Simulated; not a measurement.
# Fe6Sn6Sc, r2SCAN: a self-consistent calculation at fixed positions

Program: an electronic-structure code (development build), plane waves with its own PAW datasets. The cell is a known structure type with other elements put in, at an estimated volume. It was generated, and needn't be a real material.

## Input

Lengths are in Å, energies in eV and positions fractional. Keys for the starting density, mixing and convergence are left out.

```yaml
crystal:
  lattice:
    - [0.0, 0.0, 5.438475]
    - [4.57694, -4.675742, 2.719238]
    - [4.57694, 4.675742, -2.719238]
  atoms:
    - { symbol: Fe, position: [0.5, 0.757, 0.757] }
    - { symbol: Fe, position: [0.5, 0.243, 0.243] }
    - { symbol: Sn, position: [0.335, 0.165, 0.835] }
    - { symbol: Sn, position: [0.665, 0.835, 0.165] }
    - { symbol: Sn, position: [0.0, 0.336, 0.336] }
    - { symbol: Sn, position: [0.0, 0.664, 0.664] }
    - { symbol: Sc, position: [0.0, 0.0, 0.0] }
    - { symbol: Sn, position: [0.345, 0.655, 0.345] }
    - { symbol: Sn, position: [0.655, 0.345, 0.655] }
    - { symbol: Fe, position: [0.5, 0.0, 0.5] }
    - { symbol: Fe, position: [0.0, 0.0, 0.5] }
    - { symbol: Fe, position: [0.5, 0.5, 0.0] }
    - { symbol: Fe, position: [0.0, 0.5, 0.0] }
kpoints:
  mp_grid: { grid: [4, 3, 3], shift: [0.5, 0.5, 0.5] }
magnetization:
  spin_polarized: false
scf:
  occupations: { method: fermi_dirac, width: 0.1428 }
  lower_state_search: "off"
hamiltonian:
  pseudopotentials: { kind: paw }
  xc: r2scan
basis:
  ecutwfc: 500
```

## Result

- Free energy: -65282.0330 eV per cell, -5021.6948 eV per atom (its zero depends on the PAW datasets)
- Energy extrapolated to zero smearing: -65281.2461 eV per cell
- Valence electrons: 191
- k-points at the start of the run: 12
- Spin: not polarised

Electrons near each atom are the smooth valence density's integral over a sphere (radii in Å: Fe 1.40, Sn 1.40, Sc 1.40). The spheres may overlap, only waves up to 11 Å⁻¹ are summed, and the values aren't ionic charges.

| Atom | Electrons |
|---|---|
| Fe 1 | 15.65 |
| Fe 2 | 15.65 |
| Sn 3 | 12.38 |
| Sn 4 | 12.38 |
| Sn 5 | 12.31 |
| Sn 6 | 12.31 |
| Sc 7 | 9.33 |
| Sn 8 | 12.33 |
| Sn 9 | 12.33 |
| Fe 10 | 15.59 |
| Fe 11 | 15.59 |
| Fe 12 | 15.59 |
| Fe 13 | 15.59 |

Long-wave Fourier components of the smooth valence density, as its integral over the cell times exp(-iG·r), in electrons:

| h k l | d, Å | Re | Im |
|---|---|---|---|
| 0 0 1 | 6.542 | -3.07 | 0.00 |
| 0 1 0 | 6.542 | -3.07 | 0.00 |
| 1 0 0 | 4.701 | -20.8 | 0.00 |
| 1 1 -1 | 4.701 | -20.8 | 0.00 |
| 0 1 -1 | 4.676 | -16.0 | 0.00 |
| 1 0 -1 | 4.676 | -4.08 | 0.00 |
| 1 1 0 | 4.676 | -4.08 | 0.00 |
| 0 1 1 | 4.577 | -41.2 | 0.00 |
| 1 0 1 | 3.306 | -1.44 | 0.00 |
| 1 -1 0 | 3.306 | -1.44 | 0.00 |
| 1 1 -2 | 3.306 | -1.44 | 0.00 |
| 1 2 -1 | 3.306 | -1.44 | 0.00 |
| 1 1 1 | 3.280 | 3.66 | 0.00 |
| 1 0 -2 | 3.280 | 3.66 | 0.00 |

This state isn't known to be the ground state.
